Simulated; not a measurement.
# Ta2O6Ag2, PBE: a self-consistent calculation at fixed positions

Program: an electronic-structure code (development build), plane waves with its own PAW datasets. The cell is strained, with displaced atoms. It was generated, and needn't be a real material.

## Input

Lengths are in Å, energies in eV and positions fractional. Keys for the starting density, mixing and convergence are left out.

```yaml
crystal:
  lattice:
    - [5.567426, 0.000955, 0.000275]
    - [-2.782886, 4.819896, -0.001089]
    - [-0.000324, -3.214488, 4.607678]
  atoms:
    - { symbol: Ta, position: [0.00219, 0.998824, 0.997358] }
    - { symbol: Ta, position: [0.49624, 0.991823, 0.491898] }
    - { symbol: O, position: [0.812097, 0.509189, 0.746885] }
    - { symbol: O, position: [0.233419, 0.049006, 0.74805] }
    - { symbol: O, position: [0.700327, 0.941937, 0.756019] }
    - { symbol: O, position: [0.746679, 0.940362, 0.248599] }
    - { symbol: O, position: [0.197794, 0.502198, 0.245372] }
    - { symbol: O, position: [0.313046, 0.052884, 0.26012] }
    - { symbol: Ag, position: [0.239884, 0.485672, 0.734523] }
    - { symbol: Ag, position: [0.751804, 0.500133, 0.246214] }
kpoints:
  mp_grid: { grid: [4, 5, 4], shift: [0.5, 0.5, 0.5] }
magnetization:
  spin_polarized: false
scf:
  occupations: { method: fermi_dirac }
  lower_state_search: "off"
hamiltonian:
  pseudopotentials: { kind: paw }
  xc: pbe
basis:
  ecutwfc: 420
```

## Result

- Free energy: -38455.0408 eV per cell, -3845.5041 eV per atom (its zero depends on the PAW datasets)
- Energy extrapolated to zero smearing: -38455.0408 eV per cell
- Valence electrons: 100
- k-points at the start of the run: 40
- Spin: not polarised

Electrons near each atom are the smooth valence density's integral over a sphere (radii in Å: Ta 1.40, O 0.95, Ag 1.40). The spheres may overlap, only waves up to 11 Å⁻¹ are summed, and the values aren't ionic charges.

| Atom | Electrons |
|---|---|
| Ta 1 | 11.83 |
| Ta 2 | 11.74 |
| O 3 | 5.74 |
| O 4 | 5.76 |
| O 5 | 5.75 |
| O 6 | 5.75 |
| O 7 | 5.77 |
| O 8 | 5.77 |
| Ag 9 | 17.85 |
| Ag 10 | 17.84 |

Long-wave Fourier components of the smooth valence density, as its integral over the cell times exp(-iG·r), in electrons:

| h k l | d, Å | Re | Im |
|---|---|---|---|
| 0 0 1 | 4.607 | -1.24 | -0.35 |
| 1 0 0 | 4.553 | 1.68 | -0.22 |
| 0 1 -1 | 4.552 | -0.16 | 0.06 |
| 1 -1 0 | 4.551 | 0.66 | 0.17 |
| 1 0 -1 | 3.955 | -4.12 | -0.46 |
| 1 -1 1 | 3.954 | -4.17 | 0.72 |
| 0 1 0 | 3.953 | -4.07 | 0.04 |
| 0 1 -2 | 2.809 | 28.2 | -4.15 |
| 1 0 1 | 2.808 | 28.3 | 4.03 |
| 1 -1 -1 | 2.808 | 28.3 | -2.70 |
| 2 -1 0 | 2.784 | 26.5 | -0.12 |
| 1 1 -1 | 2.784 | 26.2 | 0.44 |
| 1 -2 1 | 2.783 | 26.0 | 0.25 |
| 1 -1 2 | 2.398 | 1.36 | -0.20 |

This state isn't known to be the ground state.
